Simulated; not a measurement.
# O2Cu2Cs2, r2SCAN: a self-consistent calculation at fixed positions

Program: an electronic-structure code (development build), plane waves with its own PAW datasets. The cell is strained, with displaced atoms. It was generated, and needn't be a real material.

## Input

Lengths are in Å, energies in eV and positions fractional. Keys for the starting density, mixing and convergence are left out.

```yaml
crystal:
  lattice:
    - [5.970231, -0.055596, -0.019257]
    - [3.03336, -5.162848, -0.032805]
    - [0.016603, -0.023027, -5.000267]
  atoms:
    - { symbol: O, position: [0.839505, 0.273637, 0.74627] }
    - { symbol: O, position: [0.186884, 0.717427, 0.240758] }
    - { symbol: Cu, position: [0.96041, 0.016172, 0.020429] }
    - { symbol: Cu, position: [0.023071, 0.983821, 0.519922] }
    - { symbol: Cs, position: [0.33134, 0.364805, 0.729607] }
    - { symbol: Cs, position: [0.675506, 0.640792, 0.235475] }
kpoints:
  mp_grid: { grid: [4, 4, 4], shift: [0.0, 0.0, 0.0] }
magnetization:
  spin_polarized: true
scf:
  occupations: { method: tetrahedron }
hamiltonian:
  pseudopotentials: { kind: paw }
  xc: r2scan
basis:
  ecutwfc: 500
```

## Result

- Free energy: -25772.1093 eV per cell, -4295.3515 eV per atom (its zero depends on the PAW datasets)
- Valence electrons: 68
- k-points at the start of the run: 36
- Spin: collinear, with every site's spin moment under 0.01 μB

Electrons near each atom are the smooth valence density's integral over a sphere (radii in Å: O 0.95, Cu 1.40, Cs 1.40). The spheres may overlap, only waves up to 11 Å⁻¹ are summed, and the values aren't ionic charges.

| Atom | Electrons |
|---|---|
| O 1 | 5.63 |
| O 2 | 5.60 |
| Cu 3 | 18.87 |
| Cu 4 | 18.83 |
| Cs 5 | 6.71 |
| Cs 6 | 6.72 |

Long-wave Fourier components of the smooth valence density, as the integral over the cell of the density times exp(-iG·r), in electrons:

| h k l | d, Å | Re | Im |
|---|---|---|---|
| 1 1 0 | 5.203 | 38.8 | 1.48 |
| 0 1 0 | 5.134 | 24.3 | 0.08 |
| 1 0 0 | 5.119 | 33.2 | 1.44 |
| 0 0 1 | 5.000 | -0.02 | -0.09 |
| 1 1 1 | 3.624 | -1.08 | 2.29 |
| 0 1 1 | 3.598 | 15.8 | -1.92 |
| 1 1 -1 | 3.587 | 1.02 | 2.43 |
| 1 0 1 | 3.579 | -1.13 | 7.04 |
| 1 0 -1 | 3.575 | 0.76 | 5.87 |
| 0 1 -1 | 3.566 | -15.6 | -2.17 |
| 1 2 0 | 2.994 | 27.9 | 1.38 |
| 2 1 0 | 2.985 | 41.5 | 1.41 |
| 1 -1 0 | 2.946 | 24.6 | 2.37 |
| 2 2 0 | 2.602 | 25.4 | 2.77 |

This state isn't known to be the ground state.
